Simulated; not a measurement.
# Pd3Zr, PBE: a self-consistent calculation at fixed positions

Program: an electronic-structure code (development build), plane waves with its own PAW datasets. The cell is a known structure type with other elements put in, then strained and with its atoms displaced. It was generated, and needn't be a real material.

## Input

Lengths are in Å, energies in eV and positions fractional. Keys for the starting density, mixing and convergence are left out.

```yaml
crystal:
  lattice:
    - [3.973671, 0.011209, -0.019047]
    - [0.011209, 4.062026, -0.008952]
    - [-0.019047, -0.008952, 4.003737]
  atoms:
    - { symbol: Pd, position: [0.974322, 0.497542, 0.512742] }
    - { symbol: Pd, position: [0.544171, 0.937216, 0.491844] }
    - { symbol: Pd, position: [0.478455, 0.441936, 0.029993] }
    - { symbol: Zr, position: [0.990572, 0.989227, 0.011346] }
kpoints:
  mp_grid: { grid: [5, 5, 5], shift: [0.0, 0.0, 0.0] }
magnetization:
  spin_polarized: false
scf:
  occupations: { method: fermi_dirac }
  lower_state_search: "off"
hamiltonian:
  pseudopotentials: { kind: paw }
  xc: pbe
basis:
  ecutwfc: 420
```

## Result

- Free energy: -25105.0083 eV per cell, -6276.2521 eV per atom (its zero depends on the PAW datasets)
- Energy extrapolated to zero smearing: -25104.9892 eV per cell
- Valence electrons: 66
- k-points at the start of the run: 63
- Spin: not polarised

Electrons near each atom are the smooth valence density's integral over a sphere (radii in Å: Pd 1.40, Zr 1.40). The spheres may overlap, only waves up to 11 Å⁻¹ are summed, and the values aren't ionic charges.

| Atom | Electrons |
|---|---|
| Pd 1 | 17.49 |
| Pd 2 | 17.52 |
| Pd 3 | 17.44 |
| Zr 4 | 10.10 |

Long-wave Fourier components of the smooth valence density, as the integral over the cell of the density times exp(-iG·r), in electrons:

| h k l | d, Å | Re | Im |
|---|---|---|---|
| 0 1 0 | 4.062 | -6.41 | 0.67 |
| 0 0 1 | 4.004 | -6.44 | -2.77 |
| 1 0 0 | 3.974 | -5.75 | 4.64 |
| 0 1 -1 | 2.858 | -3.42 | -7.81 |
| 1 1 0 | 2.848 | -6.81 | 2.87 |
| 0 1 1 | 2.845 | -4.38 | -7.54 |
| 1 0 -1 | 2.834 | -5.37 | -9.06 |
| 1 -1 0 | 2.833 | -3.37 | 2.74 |
| 1 0 1 | 2.807 | -5.83 | -2.86 |
| 1 1 -1 | 2.332 | 28.8 | 9.45 |
| 1 -1 -1 | 2.316 | 28.5 | -4.05 |
| 1 1 1 | 2.310 | 30.3 | 5.33 |
| 1 -1 1 | 2.308 | 28.4 | -8.57 |
| 0 2 0 | 2.031 | 21.7 | 11.1 |

This state isn't known to be the ground state.
